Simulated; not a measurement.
# Ti3S6Rh, PBE: a self-consistent calculation at fixed positions

Program: an electronic-structure code (development build), plane waves with its own PAW datasets. The cell is a known structure type with other elements put in, then strained and with its atoms displaced. It was generated, and needn't be a real material.

## Input

Lengths are in Å, energies in eV and positions fractional. Keys for the starting density, mixing and convergence are left out.

```yaml
crystal:
  lattice:
    - [5.868813, -0.013628, -0.01895]
    - [-2.946209, 5.085301, -0.001277]
    - [-2.956582, 1.687692, 5.660776]
  atoms:
    - { symbol: Ti, position: [0.359632, 0.641022, 0.032732] }
    - { symbol: Ti, position: [0.68073, 0.342958, 0.978362] }
    - { symbol: S, position: [0.59608, 0.786749, 0.751482] }
    - { symbol: S, position: [0.220481, 0.09799, 0.729661] }
    - { symbol: S, position: [0.920018, 0.436076, 0.724396] }
    - { symbol: S, position: [0.4094, 0.240462, 0.249328] }
    - { symbol: S, position: [0.780421, 0.946721, 0.258993] }
    - { symbol: S, position: [0.116291, 0.591044, 0.266765] }
    - { symbol: Ti, position: [0.014934, 0.03101, 0.980731] }
    - { symbol: Rh, position: [0.48405, 0.498144, 0.485672] }
kpoints:
  mp_grid: { grid: [4, 4, 3], shift: [0.0, 0.5, 0.5] }
magnetization:
  spin_polarized: false
scf:
  occupations: { method: fermi_dirac }
  lower_state_search: "off"
hamiltonian:
  pseudopotentials: { kind: paw }
  xc: pbe
basis:
  ecutwfc: 420
```

## Result

- Free energy: -19325.2559 eV per cell, -1932.5256 eV per atom (its zero depends on the PAW datasets)
- Energy extrapolated to zero smearing: -19325.1728 eV per cell
- Valence electrons: 89
- k-points at the start of the run: 24
- Spin: not polarised

Electrons near each atom are the smooth valence density's integral over a sphere (radii in Å: Ti 1.40, S 1.32, Rh 1.40). The spheres may overlap, only waves up to 11 Å⁻¹ are summed, and the values aren't ionic charges.

| Atom | Electrons |
|---|---|
| Ti 1 | 11.26 |
| Ti 2 | 11.04 |
| S 3 | 5.44 |
| S 4 | 5.47 |
| S 5 | 5.47 |
| S 6 | 5.57 |
| S 7 | 5.41 |
| S 8 | 5.59 |
| Ti 9 | 11.32 |
| Rh 10 | 16.61 |

Long-wave Fourier components of the smooth valence density, as its integral over the cell times exp(-iG·r), in electrons:

| h k l | d, Å | Re | Im |
|---|---|---|---|
| 0 0 1 | 5.655 | 13.3 | -0.86 |
| 1 -1 -1 | 4.881 | -13.6 | 1.07 |
| 0 1 0 | 4.871 | -14.7 | -3.14 |
| 1 0 0 | 4.848 | -13.0 | -1.72 |
| 1 0 -1 | 4.367 | 15.5 | -1.48 |
| 1 -1 0 | 4.359 | 16.2 | 4.52 |
| 0 1 1 | 4.349 | 14.0 | 0.68 |
| 1 -1 -2 | 3.264 | 9.53 | -1.95 |
| 0 1 -1 | 3.262 | 8.23 | -4.05 |
| 1 0 1 | 3.241 | 6.96 | 4.65 |
| 1 -2 -1 | 2.938 | 25.3 | -2.57 |
| 2 -1 -1 | 2.934 | 22.4 | -3.58 |
| 1 1 0 | 2.927 | 24.5 | -0.93 |
| 1 0 -2 | 2.830 | -6.90 | -0.66 |

This state isn't known to be the ground state.
